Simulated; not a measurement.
# CoCl2Ag2, PBE with spin-orbit coupling: a self-consistent calculation at fixed positions

Program: an electronic-structure code (development build), plane waves with its own PAW datasets. The cell is a known structure type with other elements put in, at an estimated volume. It was generated, and needn't be a real material.

## Input

Lengths are in Å, energies in eV and positions fractional. Keys for the starting density, mixing and convergence are left out.

```yaml
crystal:
  lattice:
    - [0.0, 3.44131539, 0.0]
    - [5.21137325, 0.0, 0.0]
    - [2.60568663, 1.7206582, -5.66167841]
  atoms:
    - { symbol: Co, position: [0.0, 0.0, 0.0], spin: 3, spin_axis: [0.0, 1.0, 0.0] }
    - { symbol: Cl, position: [0.3627, 0.8627, 0.2746] }
    - { symbol: Cl, position: [0.6373, 0.1373, 0.7254] }
    - { symbol: Ag, position: [0.35758, 0.35758, 0.28484] }
    - { symbol: Ag, position: [0.64242, 0.64242, 0.71516] }
kpoints:
  mp_grid: { grid: [6, 4, 3], shift: [0.0, 0.0, 0.5] }
magnetization:
  noncollinear: true
  spin_orbit: true
scf:
  occupations: { method: fermi_dirac }
hamiltonian:
  pseudopotentials: { kind: paw_fr }
  xc: pbe
basis:
  ecutwfc: 420
```

## Result

- Free energy: -22470.2899 eV per cell, -4494.0580 eV per atom (its zero depends on the PAW datasets)
- Energy extrapolated to zero smearing: -22470.2379 eV per cell
- Valence electrons: 69
- k-points at the start of the run: 38
- Spin: spinor wavefunctions
- Total spin moment of the cell: about (0.0, 1.9, 0.0) μB

Electrons near each atom are the smooth valence density's integral over a sphere (radii in Å: Co 1.39, Cl 1.28, Ag 1.40). The spheres may overlap, only waves up to 11 Å⁻¹ are summed, and the values aren't ionic charges. The spin moments are the program's own, under a smooth weight round each atom that overlaps its neighbours', so an atom can show some of a neighbour's spin and they needn't add up to the total.

| Atom | Electrons | Spin moment (x, y, z), μB |
|---|---|---|
| Co 1 | 16.48 | 0.00, 1.65, 0.00 |
| Cl 2 | 6.31 | 0.00, 0.07, 0.00 |
| Cl 3 | 6.31 | 0.00, 0.07, 0.00 |
| Ag 4 | 17.87 | 0.00, 0.01, 0.00 |
| Ag 5 | 17.87 | 0.00, 0.01, 0.00 |

Long-wave Fourier components of the smooth valence density, as its integral over the cell times exp(-iG·r), in electrons:

| h k l | d, Å | Re | Im |
|---|---|---|---|
| 0 0 1 | 5.662 | 6.46 | 0.00 |
| 0 1 1 | 4.734 | 1.77 | 0.00 |
| 0 1 0 | 4.734 | 1.77 | 0.00 |
| 1 0 0 | 3.293 | -8.74 | 0.00 |
| 1 0 1 | 3.293 | -8.74 | 0.00 |
| 0 1 2 | 3.057 | 29.6 | 0.00 |
| 0 1 -1 | 3.057 | 29.6 | 0.00 |
| 1 -1 0 | 2.872 | 30.3 | 0.00 |
| 1 1 1 | 2.872 | 30.3 | 0.00 |
| 0 0 2 | 2.831 | -15.8 | 0.00 |
| 0 2 1 | 2.606 | 39.9 | 0.00 |
| 1 1 0 | 2.561 | 7.55 | 0.00 |
| 1 1 2 | 2.561 | 7.55 | 0.00 |
| 1 -1 1 | 2.561 | 7.55 | 0.00 |

This state isn't known to be the ground state.
